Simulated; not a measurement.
# Ba2O6NaRu, r2SCAN: a self-consistent calculation at fixed positions

Program: an electronic-structure code (development build), plane waves with its own PAW datasets. The cell is a known structure type with other elements put in, at an estimated volume. It was generated, and needn't be a real material.

## Input

Lengths are in Å, energies in eV and positions fractional. Keys for the starting density, mixing and convergence are left out.

```yaml
crystal:
  lattice:
    - [0.0, 4.128067, 4.128067]
    - [4.128067, 0.0, 4.128067]
    - [4.128067, 4.128067, 0.0]
  atoms:
    - { symbol: Ba, position: [0.25, 0.25, 0.25] }
    - { symbol: Ba, position: [0.75, 0.75, 0.75] }
    - { symbol: O, position: [0.7744, 0.2256, 0.2256] }
    - { symbol: O, position: [0.2256, 0.7744, 0.2256] }
    - { symbol: O, position: [0.2256, 0.7744, 0.7744] }
    - { symbol: O, position: [0.7744, 0.2256, 0.7744] }
    - { symbol: O, position: [0.2256, 0.2256, 0.7744] }
    - { symbol: O, position: [0.7744, 0.7744, 0.2256] }
    - { symbol: Na, position: [0.5, 0.5, 0.5] }
    - { symbol: Ru, position: [0.0, 0.0, 0.0] }
kpoints:
  mp_grid: { grid: [4, 4, 4], shift: [0.0, 0.0, 0.0] }
magnetization:
  spin_polarized: false
scf:
  occupations: { method: fermi_dirac, width: 0.0368 }
  lower_state_search: "off"
hamiltonian:
  pseudopotentials: { kind: paw }
  xc: r2scan
basis:
  ecutwfc: 500
```

## Result

- Free energy: -22724.4070 eV per cell, -2272.4407 eV per atom (its zero depends on the PAW datasets)
- Energy extrapolated to zero smearing: -22724.3970 eV per cell
- Valence electrons: 81
- k-points at the start of the run: 8
- Spin: not polarised

Electrons near each atom are the smooth valence density's integral over a sphere (radii in Å: Ba 1.40, O 0.95, Na 1.40, Ru 1.40). The spheres may overlap, only waves up to 11 Å⁻¹ are summed, and the values aren't ionic charges.

| Atom | Electrons |
|---|---|
| Ba 1 | 7.34 |
| Ba 2 | 7.34 |
| O 3 | 5.70 |
| O 4 | 5.70 |
| O 5 | 5.70 |
| O 6 | 5.70 |
| O 7 | 5.70 |
| O 8 | 5.70 |
| Na 9 | 8.65 |
| Ru 10 | 16.73 |

Long-wave Fourier components of the smooth valence density, as its integral over the cell times exp(-iG·r), in electrons:

| h k l | d, Å | Re | Im |
|---|---|---|---|
| 0 1 0 | 4.767 | 9.67 | 0.00 |
| 1 0 0 | 4.767 | 9.67 | 0.00 |
| 0 0 1 | 4.767 | 9.67 | 0.00 |
| 1 1 1 | 4.767 | 9.67 | 0.00 |
| 0 1 1 | 4.128 | 19.3 | 0.00 |
| 1 0 1 | 4.128 | 19.3 | 0.00 |
| 1 1 0 | 4.128 | 19.3 | 0.00 |
| 0 1 -1 | 2.919 | 14.1 | 0.00 |
| 1 0 -1 | 2.919 | 14.1 | 0.00 |
| 1 2 1 | 2.919 | 14.1 | 0.00 |
| 1 -1 0 | 2.919 | 14.1 | 0.00 |
| 2 1 1 | 2.919 | 14.1 | 0.00 |
| 1 1 2 | 2.919 | 14.1 | 0.00 |
| 0 2 1 | 2.489 | 0.47 | 0.00 |

This state isn't known to be the ground state.
